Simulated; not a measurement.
# F2Mo6S6, PBE: a self-consistent calculation at fixed positions

Program: an electronic-structure code (development build), plane waves with its own PAW datasets. The cell is a slab in vacuum. It was generated, and needn't be a real material.

## Input

Lengths are in Å, energies in eV and positions fractional. Keys for the starting density, mixing and convergence are left out.

```yaml
crystal:
  lattice:
    - [8.12514, 0.0, 0.0]
    - [-0.682314, 6.036029, 0.0]
    - [0.0, 0.0, 20.13310235]
  atoms:
    - { symbol: F, position: [0.922673, 0.185313, 0.49791266] }
    - { symbol: F, position: [0.555106, 0.818322, 0.49726422] }
    - { symbol: Mo, position: [0.133057, 0.429277, 0.56826045] }
    - { symbol: Mo, position: [0.219613, 0.22438, 0.46821224] }
    - { symbol: Mo, position: [0.058935, 0.556857, 0.45617666] }
    - { symbol: Mo, position: [0.365286, 0.588116, 0.42677864] }
    - { symbol: Mo, position: [0.262481, 0.790231, 0.53163158] }
    - { symbol: Mo, position: [0.423783, 0.448009, 0.54158174] }
    - { symbol: S, position: [0.291625, 0.145115, 0.57018434] }
    - { symbol: S, position: [0.667212, 0.390026, 0.59234922] }
    - { symbol: S, position: [0.995551, 0.722733, 0.55277519] }
    - { symbol: S, position: [0.205614, 0.8657, 0.4245156] }
    - { symbol: S, position: [0.824658, 0.632965, 0.40765078] }
    - { symbol: S, position: [0.493105, 0.276933, 0.44528714] }
kpoints:
  mp_grid: { grid: [3, 3, 1], shift: [0.0, 0.5, 0.0] }
magnetization:
  spin_polarized: false
scf:
  occupations: { method: fermi_dirac }
hamiltonian:
  pseudopotentials: { kind: paw }
  xc: pbe
basis:
  ecutwfc: 420
efield:
  axis: 3
  dipole_correction: true
  amplitude: -0.197
```

## Result

- Free energy: -36758.7490 eV per cell, -2625.6249 eV per atom (its zero depends on the PAW datasets)
- Energy extrapolated to zero smearing: -36758.5441 eV per cell
- Valence electrons: 134
- k-points at the start of the run: 5
- Spin: not polarised

Electrons near each atom are the smooth valence density's integral over a sphere (radii in Å: F 0.96, Mo 1.40, S 1.32). The spheres may overlap, only waves up to 11 Å⁻¹ are summed, and the values aren't ionic charges.

| Atom | Electrons |
|---|---|
| F 1 | 6.58 |
| F 2 | 6.59 |
| Mo 3 | 13.44 |
| Mo 4 | 13.51 |
| Mo 5 | 13.48 |
| Mo 6 | 13.16 |
| Mo 7 | 13.49 |
| Mo 8 | 13.59 |
| S 9 | 6.23 |
| S 10 | 5.15 |
| S 11 | 5.79 |
| S 12 | 6.02 |
| S 13 | 5.19 |
| S 14 | 5.67 |

Long-wave Fourier components of the smooth valence density, as its integral over the cell times exp(-iG·r), in electrons:

| h k l | d, Å | Re | Im |
|---|---|---|---|
| 0 0 1 | 20.133 | -124 | -0.96 |
| 0 0 2 | 10.067 | 97.2 | 1.50 |
| 1 0 0 | 8.074 | 1.55 | -49.7 |
| 1 0 1 | 7.494 | -1.69 | 46.6 |
| 1 0 -1 | 7.494 | -1.45 | 47.1 |
| 0 0 3 | 6.711 | -62.2 | -1.40 |
| 1 0 2 | 6.298 | 1.59 | -38.4 |
| 1 0 -2 | 6.298 | 1.59 | -39.1 |
| 0 1 0 | 6.036 | -35.3 | 1.44 |
| 0 1 1 | 5.782 | 37.6 | -1.36 |
| 0 1 -1 | 5.782 | 25.4 | -0.90 |
| 0 1 2 | 5.177 | -30.8 | 0.74 |
| 0 1 -2 | 5.177 | -12.2 | -0.07 |
| 1 0 3 | 5.161 | -1.02 | 26.1 |

This state isn't known to be the ground state.
